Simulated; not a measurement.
# In5IrYb, PBE: a self-consistent calculation at fixed positions

Program: an electronic-structure code (development build), plane waves with its own PAW datasets. The cell is strained, with displaced atoms. It was generated, and needn't be a real material.

## Input

Lengths are in Å, energies in eV and positions fractional. Keys for the starting density, mixing and convergence are left out.

```yaml
crystal:
  lattice:
    - [4.65564, 0.000185, 0.001957]
    - [0.000185, 4.639805, 0.000403]
    - [0.003135, 0.000646, 7.444938]
  atoms:
    - { symbol: In, position: [0.50925, 0.513575, 0.002026] }
    - { symbol: Ir, position: [0.997291, 0.011003, 0.499587] }
    - { symbol: In, position: [0.47451, 0.021052, 0.299263] }
    - { symbol: In, position: [0.039953, 0.505124, 0.30203] }
    - { symbol: In, position: [0.471873, 0.013342, 0.685882] }
    - { symbol: In, position: [0.009171, 0.482706, 0.704158] }
    - { symbol: Yb, position: [0.988557, 0.017883, 0.995001] }
kpoints:
  mp_grid: { grid: [4, 4, 3], shift: [0.0, 0.5, 0.0] }
magnetization:
  spin_polarized: true
scf:
  occupations: { method: fermi_dirac }
hamiltonian:
  pseudopotentials: { kind: paw }
  xc: pbe
basis:
  ecutwfc: 420
```

## Result

- Free energy: -53721.4790 eV per cell, -7674.4970 eV per atom (its zero depends on the PAW datasets)
- Energy extrapolated to zero smearing: -53721.4182 eV per cell
- Valence electrons: 106
- k-points at the start of the run: 24
- Spin: collinear, with every site's spin moment under 0.01 μB

Electrons near each atom are the smooth valence density's integral over a sphere (radii in Å: In 1.40, Ir 1.40, Yb 1.40). The spheres may overlap, only waves up to 11 Å⁻¹ are summed, and the values aren't ionic charges.

| Atom | Electrons |
|---|---|
| In 1 | 11.49 |
| Ir 2 | 16.06 |
| In 3 | 11.57 |
| In 4 | 11.56 |
| In 5 | 11.58 |
| In 6 | 11.57 |
| Yb 7 | 22.09 |

Long-wave Fourier components of the smooth valence density, as the integral over the cell of the density times exp(-iG·r), in electrons:

| h k l | d, Å | Re | Im |
|---|---|---|---|
| 0 0 1 | 7.445 | 3.16 | 0.27 |
| 1 0 0 | 4.656 | 23.5 | -4.17 |
| 0 1 0 | 4.640 | 23.3 | -5.25 |
| 1 0 1 | 3.949 | -3.71 | 5.02 |
| 1 0 -1 | 3.946 | -0.50 | 2.27 |
| 0 1 1 | 3.938 | -2.91 | 0.75 |
| 0 1 -1 | 3.937 | -4.64 | 0.03 |
| 0 0 2 | 3.723 | 11.3 | 0.31 |
| 1 1 0 | 3.287 | 3.88 | -1.59 |
| 1 -1 0 | 3.286 | 4.21 | 2.98 |
| 1 1 1 | 3.007 | 26.4 | -1.11 |
| 1 -1 1 | 3.007 | 23.2 | 3.32 |
| 1 -1 -1 | 3.006 | 23.3 | 2.52 |
| 1 1 -1 | 3.006 | 20.8 | -1.72 |

This state isn't known to be the ground state.
